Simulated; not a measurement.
# Nd2Ti2Se2O5, PBE: a self-consistent calculation at fixed positions

Program: an electronic-structure code (development build), plane waves with its own PAW datasets. The cell is a known structure type with other elements put in, then strained and with its atoms displaced. It was generated, and needn't be a real material.

## Input

Lengths are in Å, energies in eV and positions fractional. Keys for the starting density, mixing and convergence are left out.

```yaml
crystal:
  lattice:
    - [-0.00432, 4.003043, -0.039603]
    - [4.006923, -0.00432, -0.036859]
    - [2.111734, 2.118016, -11.819546]
  atoms:
    - { symbol: Nd, position: [0.350614, 0.319252, 0.323082] }
    - { symbol: Nd, position: [0.658339, 0.674008, 0.67363] }
    - { symbol: Ti, position: [0.074031, 0.086798, 0.848674] }
    - { symbol: Ti, position: [0.927549, 0.898315, 0.147654] }
    - { symbol: Se, position: [0.221088, 0.19222, 0.602721] }
    - { symbol: Se, position: [0.797122, 0.769569, 0.415995] }
    - { symbol: O, position: [0.582459, 0.095816, 0.802078] }
    - { symbol: O, position: [0.09979, 0.567042, 0.816652] }
    - { symbol: O, position: [0.399772, 0.892171, 0.187621] }
    - { symbol: O, position: [0.889537, 0.405241, 0.201143] }
    - { symbol: O, position: [0.995932, 0.011009, 0.00096] }
kpoints:
  mp_grid: { grid: [5, 5, 2], shift: [0.0, 0.0, 0.5] }
magnetization:
  spin_polarized: false
scf:
  occupations: { method: fermi_dirac }
  lower_state_search: "off"
hamiltonian:
  pseudopotentials: { kind: paw }
  xc: pbe
basis:
  ecutwfc: 420
```

## Result

- Free energy: -33451.0552 eV per cell, -3041.0050 eV per atom (its zero depends on the PAW datasets)
- Energy extrapolated to zero smearing: -33450.4221 eV per cell
- Valence electrons: 114
- k-points at the start of the run: 25
- Spin: not polarised

Electrons near each atom are the smooth valence density's integral over a sphere (radii in Å: Nd 1.40, Ti 1.40, Se 1.40, O 0.95). The spheres may overlap, only waves up to 11 Å⁻¹ are summed, and the values aren't ionic charges.

| Atom | Electrons |
|---|---|
| Nd 1 | 11.48 |
| Nd 2 | 11.50 |
| Ti 3 | 11.65 |
| Ti 4 | 11.71 |
| Se 5 | 15.15 |
| Se 6 | 15.09 |
| O 7 | 5.65 |
| O 8 | 5.66 |
| O 9 | 5.65 |
| O 10 | 5.67 |
| O 11 | 5.80 |

Long-wave Fourier components of the smooth valence density, as its integral over the cell times exp(-iG·r), in electrons:

| h k l | d, Å | Re | Im |
|---|---|---|---|
| 0 0 1 | 11.778 | -10.0 | 1.43 |
| 0 0 2 | 5.889 | -19.3 | -1.38 |
| 0 1 1 | 3.962 | 20.1 | 1.08 |
| 1 0 1 | 3.959 | 21.2 | -1.61 |
| 0 1 0 | 3.938 | 17.0 | 0.41 |
| 1 0 0 | 3.933 | 16.0 | -0.22 |
| 0 0 3 | 3.926 | -7.22 | -0.33 |
| 0 1 2 | 3.596 | 6.84 | 0.20 |
| 1 0 2 | 3.595 | 4.93 | 3.90 |
| 0 1 -1 | 3.542 | 2.30 | -3.12 |
| 1 0 -1 | 3.537 | 4.59 | -0.73 |
| 1 0 3 | 3.081 | 10.2 | -2.86 |
| 0 1 3 | 3.080 | 14.1 | -4.58 |
| 0 1 -2 | 3.024 | 7.85 | 6.63 |

This state isn't known to be the ground state.
